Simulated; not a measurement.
# Nb2Br8, a composed functional: a self-consistent calculation at fixed positions

Program: an electronic-structure code (development build), plane waves with its own PAW datasets. The cell matches entry 7702079 of the Crystallography Open Database, at 0.984 times its volume per atom.

## Input

Lengths are in Å, energies in eV and positions fractional. Keys for the starting density, mixing and convergence are left out.

```yaml
crystal:
  lattice:
    - [0.0, 7.144426, 0.0]
    - [4.103631, -3.572213, 4.653273]
    - [4.463095, 3.572213, -4.653273]
  atoms:
    - { symbol: Nb, position: [0.2168, 0.0, 0.0] }
    - { symbol: Nb, position: [0.7832, 0.0, 0.0] }
    - { symbol: Br, position: [0.2175, 0.2574, 0.8224] }
    - { symbol: Br, position: [0.7825, 0.7426, 0.1776] }
    - { symbol: Br, position: [0.29182, 0.74746, 0.69362] }
    - { symbol: Br, position: [0.23798, 0.25254, 0.30638] }
    - { symbol: Br, position: [0.70818, 0.25254, 0.30638] }
    - { symbol: Br, position: [0.76202, 0.74746, 0.69362] }
    - { symbol: Br, position: [0.6951, 0.2212, 0.831] }
    - { symbol: Br, position: [0.3049, 0.7788, 0.169] }
kpoints:
  mp_grid: { grid: [2, 2, 2], shift: [0, 0, 0] }
magnetization:
  spin_polarized: false
scf:
  occupations: { method: fermi_dirac }
hamiltonian:
  pseudopotentials: { kind: paw }
  xc:
    exchange: pbe
    correlation: pbe
    exx: { coeff: 0.131, omega: 0.109 }
basis:
  ecutwfc: 420
```

## Result

The hybrid ran on the mesh above. Its free energy and density were then corrected to a 3×3×3 mesh, by adding the change that a PBE run showed between the two meshes.

- Free energy: -31388.9602 eV per cell, -3138.8960 eV per atom (its zero depends on the PAW datasets)
- Valence electrons: 82
- k-points at the start of the run: 6
- Spin: not polarised

Electrons near each atom are the smooth valence density's integral over a sphere (radii in Å: Nb 1.40, Br 1.40). The spheres may overlap, only waves up to 11 Å⁻¹ are summed, and the values aren't ionic charges.

| Atom | Electrons |
|---|---|
| Nb 1 | 11.25 |
| Nb 2 | 11.25 |
| Br 3 | 6.15 |
| Br 4 | 6.15 |
| Br 5 | 6.12 |
| Br 6 | 6.12 |
| Br 7 | 6.12 |
| Br 8 | 6.12 |
| Br 9 | 6.11 |
| Br 10 | 6.11 |

Long-wave Fourier components of the smooth valence density, as its integral over the cell times exp(-iG·r), in electrons:

| h k l | d, Å | Re | Im |
|---|---|---|---|
| 0 0 1 | 6.425 | 24.4 | 0.00 |
| 0 1 0 | 6.183 | 22.7 | 0.00 |
| 1 0 0 | 5.667 | 0.86 | 0.00 |
| 1 -1 1 | 5.667 | 0.86 | 0.00 |
| 1 0 1 | 5.485 | 4.26 | 0.00 |
| 1 -1 0 | 5.485 | 4.26 | 0.00 |
| 0 1 -1 | 4.653 | 20.9 | 0.00 |
| 0 1 1 | 4.280 | 17.2 | 0.00 |
| 1 0 -1 | 3.592 | 3.09 | 0.00 |
| 1 -1 2 | 3.592 | 3.09 | 0.00 |
| 2 -1 1 | 3.572 | -13.9 | 0.00 |
| 1 1 0 | 3.506 | 2.22 | 0.00 |
| 1 -2 1 | 3.506 | 2.22 | 0.00 |
| 1 0 2 | 3.455 | 4.49 | 0.00 |

This state isn't known to be the ground state.
